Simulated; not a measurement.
# PtAs4, r2SCAN: a self-consistent calculation at fixed positions

Program: an electronic-structure code (development build), plane waves with its own PAW datasets. The system is an isolated atom, molecule or cluster in a periodic box.

## Input

Lengths are in Å, energies in eV and positions fractional. Keys for the starting density, mixing and convergence are left out.

```yaml
crystal:
  lattice:
    - [10.248539, 0.0, 0.0]
    - [0.0, 10.900718, 0.0]
    - [0.0, 0.0, 9.824375]
  atoms:
    - { symbol: Pt, position: [0.47773784, 0.500198719, 0.416178522] }
    - { symbol: As, position: [0.346405379, 0.325680282, 0.390136157] }
    - { symbol: As, position: [0.48692238, 0.455950333, 0.638638699] }
    - { symbol: As, position: [0.653594621, 0.365142604, 0.361361301] }
    - { symbol: As, position: [0.614667264, 0.674319718, 0.431289159] }
kpoints:
  mp_grid: { grid: [1, 1, 1], shift: [0.0, 0.0, 0.0] }
magnetization:
  spin_polarized: false
scf:
  occupations: { method: fermi_dirac }
  lower_state_search: "off"
hamiltonian:
  pseudopotentials: { kind: paw }
  xc: r2scan
basis:
  ecutwfc: 500
```

## Result

- Free energy: -31987.1156 eV per cell, -6397.4231 eV per atom (its zero depends on the PAW datasets)
- Energy extrapolated to zero smearing: -31986.9381 eV per cell
- Valence electrons: 78
- k-points at the start of the run: 1
- Spin: not polarised

Electrons near each atom are the smooth valence density's integral over a sphere (radii in Å: Pt 1.40, As 1.40). The spheres may overlap, only waves up to 11 Å⁻¹ are summed, and the values aren't ionic charges.

| Atom | Electrons |
|---|---|
| Pt 1 | 17.34 |
| As 2 | 13.78 |
| As 3 | 13.86 |
| As 4 | 13.70 |
| As 5 | 13.74 |

Long-wave Fourier components of the smooth valence density, as its integral over the cell times exp(-iG·r), in electrons:

| h k l | d, Å | Re | Im |
|---|---|---|---|
| 0 1 0 | 10.901 | -53.9 | -14.7 |
| 1 0 0 | 10.248 | -58.4 | 5.88 |
| 0 0 1 | 9.824 | -57.2 | -23.7 |
| 1 1 0 | 7.467 | 33.1 | 4.32 |
| 1 -1 0 | 7.467 | 53.1 | -10.6 |
| 0 1 1 | 7.298 | 31.5 | 19.2 |
| 0 1 -1 | 7.298 | 46.9 | -4.38 |
| 1 0 1 | 7.092 | 48.1 | 8.92 |
| 1 0 -1 | 7.092 | 38.3 | -17.1 |
| 1 1 1 | 5.945 | -23.7 | -4.32 |
| 1 1 -1 | 5.945 | -20.6 | 1.86 |
| 1 -1 1 | 5.945 | -46.9 | -3.98 |
| 1 -1 -1 | 5.945 | -35.2 | 14.0 |
| 0 2 0 | 5.450 | 9.61 | 19.5 |

This state isn't known to be the ground state.
